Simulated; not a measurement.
# Ge4Se4Pd6, r2SCAN: a self-consistent calculation at fixed positions

Program: an electronic-structure code (development build), plane waves with its own PAW datasets. The cell is a known structure type with other elements put in, at an estimated volume. It was generated, and needn't be a real material.

## Input

Lengths are in Å, energies in eV and positions fractional. Keys for the starting density, mixing and convergence are left out.

```yaml
crystal:
  lattice:
    - [7.944307, 0.0, 0.0]
    - [0.0, 5.485997, 0.0]
    - [0.0, 0.0, 5.836327]
  atoms:
    - { symbol: Ge, position: [0.25, 0.75, 0.8069] }
    - { symbol: Ge, position: [0.75, 0.25, 0.1931] }
    - { symbol: Ge, position: [0.25, 0.25, 0.2571] }
    - { symbol: Ge, position: [0.75, 0.75, 0.7429] }
    - { symbol: Se, position: [0.9558, 0.25, 0.6656] }
    - { symbol: Se, position: [0.5442, 0.25, 0.6656] }
    - { symbol: Se, position: [0.4558, 0.75, 0.3344] }
    - { symbol: Se, position: [0.0442, 0.75, 0.3344] }
    - { symbol: Pd, position: [0.25, 0.25, 0.7826] }
    - { symbol: Pd, position: [0.75, 0.75, 0.2174] }
    - { symbol: Pd, position: [0.0, 0.0, 0.0] }
    - { symbol: Pd, position: [0.5, 0.5, 0.0] }
    - { symbol: Pd, position: [0.5, 0.0, 0.0] }
    - { symbol: Pd, position: [0.0, 0.5, 0.0] }
kpoints:
  mp_grid: { grid: [3, 4, 3], shift: [0.5, 0.5, 0.0] }
magnetization:
  spin_polarized: false
scf:
  occupations: { method: gaussian, width: 0.0178 }
  lower_state_search: "off"
hamiltonian:
  pseudopotentials: { kind: paw }
  xc: r2scan
basis:
  ecutwfc: 500
```

## Result

- Free energy: -81040.8015 eV per cell, -5788.6287 eV per atom (its zero depends on the PAW datasets)
- Energy extrapolated to zero smearing: -81040.8015 eV per cell
- Valence electrons: 228
- k-points at the start of the run: 8
- Spin: not polarised

Electrons near each atom are the smooth valence density's integral over a sphere (radii in Å: Ge 1.40, Se 1.40, Pd 1.40). The spheres may overlap, only waves up to 11 Å⁻¹ are summed, and the values aren't ionic charges.

| Atom | Electrons |
|---|---|
| Ge 1 | 12.75 |
| Ge 2 | 12.75 |
| Ge 3 | 12.55 |
| Ge 4 | 12.55 |
| Se 5 | 15.17 |
| Se 6 | 15.17 |
| Se 7 | 15.17 |
| Se 8 | 15.17 |
| Pd 9 | 17.53 |
| Pd 10 | 17.53 |
| Pd 11 | 17.62 |
| Pd 12 | 17.62 |
| Pd 13 | 17.62 |
| Pd 14 | 17.62 |

Long-wave Fourier components of the smooth valence density, as its integral over the cell times exp(-iG·r), in electrons:

| h k l | d, Å | Re | Im |
|---|---|---|---|
| 0 0 1 | 5.836 | 48.7 | 0.00 |
| 1 0 1 | 4.704 | 15.1 | 0.00 |
| 1 0 -1 | 4.704 | -15.1 | 0.00 |
| 1 1 0 | 4.514 | -14.8 | 0.00 |
| 1 -1 0 | 4.514 | 14.8 | 0.00 |
| 0 1 1 | 3.997 | 28.2 | 0.00 |
| 0 1 -1 | 3.997 | -28.2 | 0.00 |
| 2 0 0 | 3.972 | 26.7 | 0.00 |
| 1 1 1 | 3.571 | -3.72 | 0.00 |
| 1 1 -1 | 3.571 | -3.72 | 0.00 |
| 1 -1 1 | 3.571 | 3.72 | 0.00 |
| 1 -1 -1 | 3.571 | 3.72 | 0.00 |
| 2 0 1 | 3.284 | 18.8 | 0.00 |
| 2 0 -1 | 3.284 | 18.8 | 0.00 |

This state isn't known to be the ground state.
